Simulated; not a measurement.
# NaScP2, HSE06: a self-consistent calculation at fixed positions

Program: an electronic-structure code (development build), plane waves with its own PAW datasets. The cell is a known structure type with other elements put in, at an estimated volume. It was generated, and needn't be a real material.

## Input

Lengths are in Å, energies in eV and positions fractional. Keys for the starting density, mixing and convergence are left out.

```yaml
crystal:
  lattice:
    - [3.502816, 0.0, 0.0]
    - [-1.751408, 3.033532, 0.0]
    - [0.0, -2.022351, 6.000293]
  atoms:
    - { symbol: Na, position: [0.5, 0.0, 0.5] }
    - { symbol: Sc, position: [0.0, 0.0, 0.0] }
    - { symbol: P, position: [0.262, 0.524, 0.786] }
    - { symbol: P, position: [0.738, 0.476, 0.214] }
kpoints:
  mp_grid: { grid: [4, 4, 2], shift: [0, 0, 0] }
magnetization:
  spin_polarized: false
scf:
  occupations: { method: fermi_dirac, width: 0.0275 }
hamiltonian:
  pseudopotentials: { kind: paw }
  xc: hse06
basis:
  ecutwfc: 420
```

## Result

The hybrid ran on the mesh above. Its free energy and density were then corrected to a 6×6×3 mesh, by adding the change that a PBE run showed between the two meshes.

- Free energy: -5135.1604 eV per cell, -1283.7901 eV per atom (its zero depends on the PAW datasets)
- Valence electrons: 30
- k-points at the start of the run: 14
- Spin: not polarised

Electrons near each atom are the smooth valence density's integral over a sphere (radii in Å: Na 1.40, Sc 1.40, P 1.39). The spheres may overlap, only waves up to 11 Å⁻¹ are summed, and the values aren't ionic charges.

| Atom | Electrons |
|---|---|
| Na 1 | 8.63 |
| Sc 2 | 10.33 |
| P 3 | 4.70 |
| P 4 | 4.70 |

Long-wave Fourier components of the smooth valence density, as its integral over the cell times exp(-iG·r), in electrons:

| h k l | d, Å | Re | Im |
|---|---|---|---|
| 0 0 1 | 6.000 | 2.98 | 0.00 |
| 0 0 2 | 3.000 | 9.77 | 0.00 |
| 0 1 -1 | 2.991 | -0.61 | 0.00 |
| 1 0 0 | 2.991 | -0.60 | 0.00 |
| 1 -1 0 | 2.991 | -0.60 | 0.00 |
| 0 1 0 | 2.875 | 9.49 | 0.00 |
| 1 0 -1 | 2.875 | 9.44 | 0.00 |
| 1 -1 1 | 2.875 | 9.44 | 0.00 |
| 0 1 -2 | 2.515 | 13.6 | 0.00 |
| 1 0 1 | 2.515 | 13.6 | 0.00 |
| 1 -1 -1 | 2.515 | 13.6 | 0.00 |
| 1 0 -2 | 2.320 | -1.63 | 0.00 |
| 1 -1 2 | 2.320 | -1.63 | 0.00 |
| 0 1 1 | 2.320 | -1.61 | 0.00 |

This state isn't known to be the ground state.
